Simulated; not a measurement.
# VAgCl3, a composed functional: a self-consistent calculation at fixed positions

Program: an electronic-structure code (development build), plane waves with its own PAW datasets. The cell is a known structure type with other elements put in, at an estimated volume. It was generated, and needn't be a real material.

## Input

Lengths are in Å, energies in eV and positions fractional. Keys for the starting density, mixing and convergence are left out.

```yaml
crystal:
  lattice:
    - [4.62234857, 0.0, 0.0]
    - [0.0, 4.62234857, 0.0]
    - [0.0, 0.0, 4.62234857]
  atoms:
    - { symbol: V, position: [0.5, 0.5, 0.5], spin: 2.0 }
    - { symbol: Ag, position: [0.0, 0.0, 0.0] }
    - { symbol: Cl, position: [0.5, 0.5, 0.0] }
    - { symbol: Cl, position: [0.0, 0.5, 0.5] }
    - { symbol: Cl, position: [0.5, 0.0, 0.5] }
kpoints:
  mp_grid: { grid: [2, 2, 2], shift: [0, 0, 0] }
magnetization:
  spin_polarized: true
scf:
  occupations: { method: fermi_dirac }
hamiltonian:
  pseudopotentials: { kind: paw }
  xc:
    exchange: pbe
    correlation: pbe
    exx: { coeff: 0.14, omega: 0.292 }
basis:
  ecutwfc: 420
```

## Result

The hybrid ran on the mesh above. Its free energy and density were then corrected to a 4×4×4 mesh, by adding the change that a PBE run showed between the two meshes.

- Free energy: -13747.1338 eV per cell, -2749.4268 eV per atom (its zero depends on the PAW datasets)
- Valence electrons: 53
- k-points at the start of the run: 4
- Spin: collinear
- Total spin moment of the cell: about 3.1 μB

Electrons near each atom are the smooth valence density's integral over a sphere (radii in Å: V 1.40, Ag 1.40, Cl 1.28). The spheres may overlap, only waves up to 11 Å⁻¹ are summed, and the values aren't ionic charges. The spin moments are the program's own, from other spheres that don't overlap.

| Atom | Electrons | Spin moment, μB |
|---|---|---|
| V 1 | 12.53 | 2.20 |
| Ag 2 | 17.67 | 0.03 |
| Cl 3 | 6.37 | 0.03 |
| Cl 4 | 6.37 | 0.03 |
| Cl 5 | 6.37 | 0.03 |

Long-wave Fourier components of the smooth valence density, as its integral over the cell times exp(-iG·r), in electrons:

| h k l | d, Å | Re | Im |
|---|---|---|---|
| 0 0 1 | 4.622 | -0.02 | 0.00 |
| 0 1 0 | 4.622 | -0.02 | 0.00 |
| 1 0 0 | 4.622 | -0.02 | 0.00 |
| 0 1 1 | 3.268 | 18.3 | 0.00 |
| 0 1 -1 | 3.268 | 18.3 | 0.00 |
| 1 0 1 | 3.268 | 18.3 | 0.00 |
| 1 0 -1 | 3.268 | 18.3 | 0.00 |
| 1 1 0 | 3.268 | 18.3 | 0.00 |
| 1 -1 0 | 3.268 | 18.3 | 0.00 |
| 1 1 1 | 2.669 | 12.7 | 0.00 |
| 1 1 -1 | 2.669 | 12.7 | 0.00 |
| 1 -1 1 | 2.669 | 12.7 | 0.00 |
| 1 -1 -1 | 2.669 | 12.7 | 0.00 |
| 0 0 2 | 2.311 | 23.4 | 0.00 |

This state isn't known to be the ground state.
